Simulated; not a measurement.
# Mo2K4O8, a composed functional: a self-consistent calculation at fixed positions

Program: an electronic-structure code (development build), plane waves with its own PAW datasets. The cell matches entry 1527397 of the Crystallography Open Database, at 0.965 times its volume per atom.

## Input

Lengths are in Å, energies in eV and positions fractional. Keys for the starting density, mixing and convergence are left out.

```yaml
crystal:
  lattice:
    - [6.10034219, 3.00422586, 0.0]
    - [6.10034219, -3.00422586, 0.0]
    - [3.23460418, 0.0, -6.70902276]
  atoms:
    - { symbol: Mo, position: [0.17558, 0.17558, 0.77329] }
    - { symbol: Mo, position: [0.82442, 0.82442, 0.22671] }
    - { symbol: K, position: [0.8453, 0.8453, 0.745] }
    - { symbol: K, position: [0.1547, 0.1547, 0.255] }
    - { symbol: K, position: [0.5094, 0.5094, 0.7648] }
    - { symbol: K, position: [0.4906, 0.4906, 0.2352] }
    - { symbol: O, position: [0.3333, 0.3333, 0.6176] }
    - { symbol: O, position: [0.6667, 0.6667, 0.3824] }
    - { symbol: O, position: [0.0878, 0.0878, 0.6382] }
    - { symbol: O, position: [0.9122, 0.9122, 0.3618] }
    - { symbol: O, position: [0.3764, 0.9096, 0.9215] }
    - { symbol: O, position: [0.0904, 0.6236, 0.0785] }
    - { symbol: O, position: [0.6236, 0.0904, 0.0785] }
    - { symbol: O, position: [0.9096, 0.3764, 0.9215] }
kpoints:
  mp_grid: { grid: [4, 4, 3], shift: [0.0, 0.0, 0.0] }
magnetization:
  spin_polarized: false
scf:
  occupations: { method: fermi_dirac, width: 0.0402 }
  lower_state_search: "off"
hamiltonian:
  pseudopotentials: { kind: paw }
  xc:
    exchange: { pbe: { weight: 1.0, kappa: 1.104, mu: 0.1932 } }
    correlation: pbesol
basis:
  ecutwfc: 420
```

## Result

- Free energy: -20593.2668 eV per cell, -1470.9476 eV per atom (its zero depends on the PAW datasets)
- Energy extrapolated to zero smearing: -20593.2668 eV per cell
- Valence electrons: 112
- k-points at the start of the run: 17
- Spin: not polarised

Electrons near each atom are the smooth valence density's integral over a sphere (radii in Å: Mo 1.40, K 1.40, O 0.95). The spheres may overlap, only waves up to 11 Å⁻¹ are summed, and the values aren't ionic charges.

| Atom | Electrons |
|---|---|
| Mo 1 | 14.86 |
| Mo 2 | 14.86 |
| K 3 | 7.87 |
| K 4 | 7.87 |
| K 5 | 7.85 |
| K 6 | 7.85 |
| O 7 | 5.74 |
| O 8 | 5.74 |
| O 9 | 5.75 |
| O 10 | 5.75 |
| O 11 | 5.79 |
| O 12 | 5.79 |
| O 13 | 5.79 |
| O 14 | 5.79 |

Long-wave Fourier components of the smooth valence density, as its integral over the cell times exp(-iG·r), in electrons:

| h k l | d, Å | Re | Im |
|---|---|---|---|
| 0 0 1 | 6.709 | 8.78 | 0.00 |
| 1 1 1 | 5.610 | 13.5 | 0.00 |
| 1 1 0 | 5.495 | -9.71 | 0.00 |
| 0 1 0 | 5.272 | 9.07 | 0.00 |
| 1 0 0 | 5.272 | 9.07 | 0.00 |
| 0 1 1 | 4.642 | 17.0 | 0.00 |
| 1 0 1 | 4.642 | 17.0 | 0.00 |
| 0 1 -1 | 3.780 | -17.1 | 0.00 |
| 1 0 -1 | 3.780 | -17.1 | 0.00 |
| 1 1 2 | 3.655 | 20.5 | 0.00 |
| 1 1 -1 | 3.560 | -18.1 | 0.00 |
| 0 0 2 | 3.354 | -28.0 | 0.00 |
| 1 2 1 | 3.350 | -10.7 | 0.00 |
| 2 1 1 | 3.350 | -10.7 | 0.00 |

This state isn't known to be the ground state.
